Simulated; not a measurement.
# Si2Rh4Ce2, r2SCAN +U: a self-consistent calculation at fixed positions

Program: an electronic-structure code (development build), plane waves with its own PAW datasets. The cell is disordered. It was generated, and needn't be a real material.

## Input

Lengths are in Å, energies in eV and positions fractional. Keys for the starting density, mixing and convergence are left out.

```yaml
crystal:
  lattice:
    - [6.208661, -0.613895, 0.233832]
    - [-0.33596, 5.867071, -0.275098]
    - [0.69036, -0.373281, 4.064934]
  atoms:
    - { symbol: Si, position: [0.059118, 0.671003, 0.008231] }
    - { symbol: Si, position: [0.639409, 0.234468, 0.901425] }
    - { symbol: Rh, position: [0.34699, 0.508399, 0.62254] }
    - { symbol: Rh, position: [0.173937, 0.343687, 0.145887] }
    - { symbol: Ce, position: [0.673062, 0.786731, 0.927424] }
    - { symbol: Ce, position: [0.317312, 0.989457, 0.622318] }
    - { symbol: Rh, position: [0.758234, 0.470138, 0.34086] }
    - { symbol: Rh, position: [0.932787, 0.009104, 0.379191] }
kpoints:
  mp_grid: { grid: [3, 3, 5], shift: [0.5, 0.0, 0.0] }
magnetization:
  spin_polarized: false
scf:
  occupations: { method: fermi_dirac }
hamiltonian:
  pseudopotentials: { kind: paw }
  xc: r2scan
  hubbard:
    projectors: all-electron-ortho-atomic
    sites:
      - { species: Ce, l: f, u: 4.68, j: 0.65 }
      - { species: Rh, l: d, u: 2.94, j: 0.42 }
basis:
  ecutwfc: 500
```

## Result

- Free energy: -40110.3963 eV per cell, -5013.7995 eV per atom (its zero depends on the PAW datasets)
- Energy extrapolated to zero smearing: -40110.2647 eV per cell
- Valence electrons: 100
- k-points at the start of the run: 23
- Spin: not polarised

Electrons near each atom are the smooth valence density's integral over a sphere (radii in Å: Si 1.40, Rh 1.40, Ce 1.40). The spheres may overlap, only waves up to 11 Å⁻¹ are summed, and the values aren't ionic charges.

| Atom | Electrons |
|---|---|
| Si 1 | 3.89 |
| Si 2 | 3.51 |
| Rh 3 | 16.65 |
| Rh 4 | 16.60 |
| Ce 5 | 9.53 |
| Ce 6 | 9.45 |
| Rh 7 | 16.59 |
| Rh 8 | 16.49 |

Eigenvalues of the Hubbard occupation matrices (for one spin):

- Rh 3 4d: 0.80 0.82 0.84 0.87 0.89
- Rh 4 4d: 0.77 0.82 0.86 0.86 0.89
- Ce 5 4f: 0.03 0.03 0.03 0.05 0.06 0.09 0.11
- Ce 6 4f: 0.03 0.03 0.03 0.04 0.06 0.07 0.16
- Rh 7 4d: 0.79 0.80 0.85 0.89 0.91
- Rh 8 4d: 0.79 0.84 0.85 0.86 0.87

Long-wave Fourier components of the smooth valence density, as its integral over the cell times exp(-iG·r), in electrons:

| h k l | d, Å | Re | Im |
|---|---|---|---|
| 1 0 0 | 6.050 | 5.72 | -3.53 |
| 0 1 0 | 5.771 | -13.1 | -6.26 |
| 1 -1 0 | 4.477 | 21.4 | 12.2 |
| 0 0 1 | 4.019 | -13.1 | -12.5 |
| 1 1 0 | 3.928 | 1.42 | -0.97 |
| 1 0 1 | 3.692 | 13.0 | -22.3 |
| 0 1 -1 | 3.494 | 11.3 | -3.47 |
| 1 -1 1 | 3.412 | -6.31 | 0.59 |
| 0 1 1 | 3.132 | -12.4 | 2.18 |
| 1 0 -1 | 3.084 | -11.8 | 17.1 |
| 2 0 0 | 3.025 | -18.5 | 8.36 |
| 0 2 0 | 2.886 | 25.5 | 12.5 |
| 1 1 1 | 2.877 | -29.0 | 3.35 |
| 2 -1 0 | 2.835 | 24.4 | -0.46 |

This state isn't known to be the ground state.
